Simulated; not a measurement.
# TmH2, PBE: a self-consistent calculation at fixed positions

Program: an electronic-structure code (development build), plane waves with its own PAW datasets. The cell is a known structure type with other elements put in, then strained and with its atoms displaced. It was generated, and needn't be a real material.

## Input

Lengths are in Å, energies in eV and positions fractional. Keys for the starting density, mixing and convergence are left out.

```yaml
crystal:
  lattice:
    - [0.006739, 2.542323, 2.541315]
    - [2.550821, 0.008853, 2.539201]
    - [2.561134, 2.550522, -0.00146]
  atoms:
    - { symbol: Tm, position: [0.984467, 0.988801, 0.009302] }
    - { symbol: H, position: [0.200061, 0.315893, 0.243231] }
    - { symbol: H, position: [0.750224, 0.787708, 0.696017] }
kpoints:
  mp_grid: { grid: [6, 6, 6], shift: [0.0, 0.5, 0.0] }
magnetization:
  spin_polarized: false
scf:
  occupations: { method: fermi_dirac }
  lower_state_search: "off"
hamiltonian:
  pseudopotentials: { kind: paw }
  xc: pbe
basis:
  ecutwfc: 420
```

## Result

- Free energy: -12944.6831 eV per cell, -4314.8944 eV per atom (its zero depends on the PAW datasets)
- Energy extrapolated to zero smearing: -12944.5019 eV per cell
- Valence electrons: 25
- k-points at the start of the run: 108
- Spin: not polarised

Electrons near each atom are the smooth valence density's integral over a sphere (radii in Å: Tm 1.40, H 0.66). The spheres may overlap, only waves up to 11 Å⁻¹ are summed, and the values aren't ionic charges.

| Atom | Electrons |
|---|---|
| Tm 1 | 20.95 |
| H 2 | 0.72 |
| H 3 | 0.71 |

Long-wave Fourier components of the smooth valence density, as its integral over the cell times exp(-iG·r), in electrons:

| h k l | d, Å | Re | Im |
|---|---|---|---|
| 0 0 1 | 2.947 | 15.4 | -0.94 |
| 1 1 1 | 2.944 | 15.7 | 1.71 |
| 1 0 0 | 2.934 | 15.8 | 1.56 |
| 0 1 0 | 2.931 | 15.4 | 1.12 |
| 0 1 1 | 2.553 | 12.9 | 0.35 |
| 1 0 1 | 2.542 | 12.9 | 0.08 |
| 1 1 0 | 2.541 | 12.7 | 2.62 |
| 1 1 2 | 1.807 | 11.3 | 0.71 |
| 1 0 -1 | 1.802 | 11.1 | 1.59 |
| 1 2 1 | 1.800 | 11.0 | 1.62 |
| 2 1 1 | 1.797 | 11.0 | 2.29 |
| 0 1 -1 | 1.797 | 11.0 | 0.92 |
| 1 -1 0 | 1.795 | 11.1 | 0.66 |
| 0 1 2 | 1.541 | 8.69 | -0.38 |

This state isn't known to be the ground state.
